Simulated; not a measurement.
# K2CdPb, HSE06: a self-consistent calculation at fixed positions

Program: an electronic-structure code (development build), plane waves with its own PAW datasets. The cell is a known structure type with other elements put in, then strained and with its atoms displaced. It was generated, and needn't be a real material.

## Input

Lengths are in Å, energies in eV and positions fractional. Keys for the starting density, mixing and convergence are left out.

```yaml
crystal:
  lattice:
    - [-0.070057, 4.03931, 4.0881]
    - [3.952525, -0.038945, 4.056988]
    - [4.004098, 4.059772, -0.090518]
  atoms:
    - { symbol: K, position: [0.468903, 0.559525, 0.536895] }
    - { symbol: Cd, position: [0.778373, 0.682474, 0.690308] }
    - { symbol: Pb, position: [0.079767, 0.109384, 0.911325] }
    - { symbol: K, position: [0.242362, 0.31731, 0.245445] }
kpoints:
  mp_grid: { grid: [2, 2, 2], shift: [0, 0, 0] }
magnetization:
  spin_polarized: false
scf:
  occupations: { method: fermi_dirac }
hamiltonian:
  pseudopotentials: { kind: paw }
  xc: hse06
basis:
  ecutwfc: 420
```

## Result

The hybrid ran on the mesh above. Its free energy and density were then corrected to a 4×4×4 mesh, by adding the change that a PBE run showed between the two meshes.

- Free energy: -23244.5832 eV per cell, -5811.1458 eV per atom (its zero depends on the PAW datasets)
- Valence electrons: 52
- k-points at the start of the run: 8
- Spin: not polarised

Electrons near each atom are the smooth valence density's integral over a sphere (radii in Å: K 1.40, Cd 1.40, Pb 1.40). The spheres may overlap, only waves up to 11 Å⁻¹ are summed, and the values aren't ionic charges.

| Atom | Electrons |
|---|---|
| K 1 | 7.90 |
| Cd 2 | 18.73 |
| Pb 3 | 12.08 |
| K 4 | 7.90 |

Long-wave Fourier components of the smooth valence density, as its integral over the cell times exp(-iG·r), in electrons:

| h k l | d, Å | Re | Im |
|---|---|---|---|
| 0 0 1 | 4.757 | -3.44 | 16.2 |
| 1 0 0 | 4.726 | 6.11 | 3.33 |
| 0 1 0 | 4.677 | -7.58 | 4.79 |
| 1 1 1 | 4.618 | 14.3 | -10.8 |
| 1 1 0 | 4.116 | -11.5 | -11.8 |
| 1 0 1 | 4.069 | -5.81 | -3.30 |
| 0 1 1 | 4.012 | -2.06 | -13.7 |
| 1 0 -1 | 2.917 | 24.1 | -11.1 |
| 0 1 -1 | 2.915 | 24.7 | -8.99 |
| 2 1 1 | 2.873 | 24.1 | -3.21 |
| 1 -1 0 | 2.864 | 26.0 | -1.26 |
| 1 1 2 | 2.850 | 22.3 | 6.06 |
| 1 2 1 | 2.831 | 14.9 | -2.16 |
| 1 1 -1 | 2.503 | -5.49 | 1.67 |

This state isn't known to be the ground state.
